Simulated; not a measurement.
# I2NC5H3, r2SCAN with spin-orbit coupling: a self-consistent calculation at fixed positions

Program: an electronic-structure code (development build), plane waves with its own PAW datasets. The cell is strained, with displaced atoms. It was generated, and needn't be a real material.

## Input

Lengths are in Å, energies in eV and positions fractional. Keys for the starting density, mixing and convergence are left out.

```yaml
crystal:
  lattice:
    - [-3.481006, 0.011095, 3.147469]
    - [3.489141, 0.006047, 3.156403]
    - [-0.002243, 8.664528, 3.175468]
  atoms:
    - { symbol: I, position: [0.02481, 0.0274, 0.659296] }
    - { symbol: I, position: [0.680677, 0.688613, 0.340673] }
    - { symbol: "N", position: [0.78693, 0.781198, 0.000166] }
    - { symbol: C, position: [0.743585, 0.74326, 0.864875] }
    - { symbol: C, position: [0.602814, 0.6075, 0.133354] }
    - { symbol: C, position: [0.51727, 0.520711, 0.861305] }
    - { symbol: C, position: [0.378932, 0.376559, 0.136875] }
    - { symbol: H, position: [0.496558, 0.491228, 0.746801] }
    - { symbol: H, position: [0.242031, 0.245462, 0.247676] }
    - { symbol: C, position: [0.340313, 0.340876, 0.00052] }
    - { symbol: H, position: [0.172049, 0.170994, 0.99778] }
kpoints:
  mp_grid: { grid: [4, 4, 2], shift: [0.0, 0.0, 0.0] }
magnetization:
  noncollinear: true
  spin_orbit: true
scf:
  occupations: { method: fermi_dirac }
hamiltonian:
  pseudopotentials: { kind: paw_fr }
  xc: r2scan
basis:
  ecutwfc: 500
```

## Result

- Free energy: -16721.1919 eV per cell, -1520.1084 eV per atom (its zero depends on the PAW datasets)
- Energy extrapolated to zero smearing: -16721.1919 eV per cell
- Valence electrons: 62
- k-points at the start of the run: 20
- Spin: spinor wavefunctions, with every site's spin moment under 0.01 μB

Electrons near each atom are the smooth valence density's integral over a sphere (radii in Å: I 1.40, N 1.02, C 1.06, H 0.66). The spheres may overlap, only waves up to 11 Å⁻¹ are summed, and the values aren't ionic charges.

| Atom | Electrons |
|---|---|
| I 1 | 15.14 |
| I 2 | 15.11 |
| N 3 | 5.44 |
| C 4 | 4.52 |
| C 5 | 4.52 |
| C 6 | 4.62 |
| C 7 | 4.72 |
| H 8 | 0.83 |
| H 9 | 0.89 |
| C 10 | 4.78 |
| H 11 | 0.88 |

Long-wave Fourier components of the smooth valence density, as its integral over the cell times exp(-iG·r), in electrons:

| h k l | d, Å | Re | Im |
|---|---|---|---|
| 0 0 1 | 8.656 | 2.18 | 0.05 |
| 0 1 1 | 4.522 | -1.27 | 12.7 |
| 0 1 0 | 4.516 | -1.00 | 13.0 |
| 1 0 1 | 4.514 | -1.26 | 13.2 |
| 1 0 0 | 4.503 | -1.49 | 12.8 |
| 0 0 2 | 4.328 | -6.07 | -0.09 |
| 0 1 2 | 3.641 | -16.6 | -15.7 |
| 1 0 2 | 3.639 | -15.8 | -16.1 |
| 0 1 -1 | 3.630 | -16.3 | -15.7 |
| 1 0 -1 | 3.621 | -15.5 | -16.2 |
| 1 -1 0 | 3.485 | 41.3 | 0.69 |
| 1 -1 1 | 3.235 | 2.03 | -0.41 |
| 1 -1 -1 | 3.231 | 1.38 | -0.48 |
| 1 1 1 | 3.152 | -8.49 | 23.9 |

This state isn't known to be the ground state.
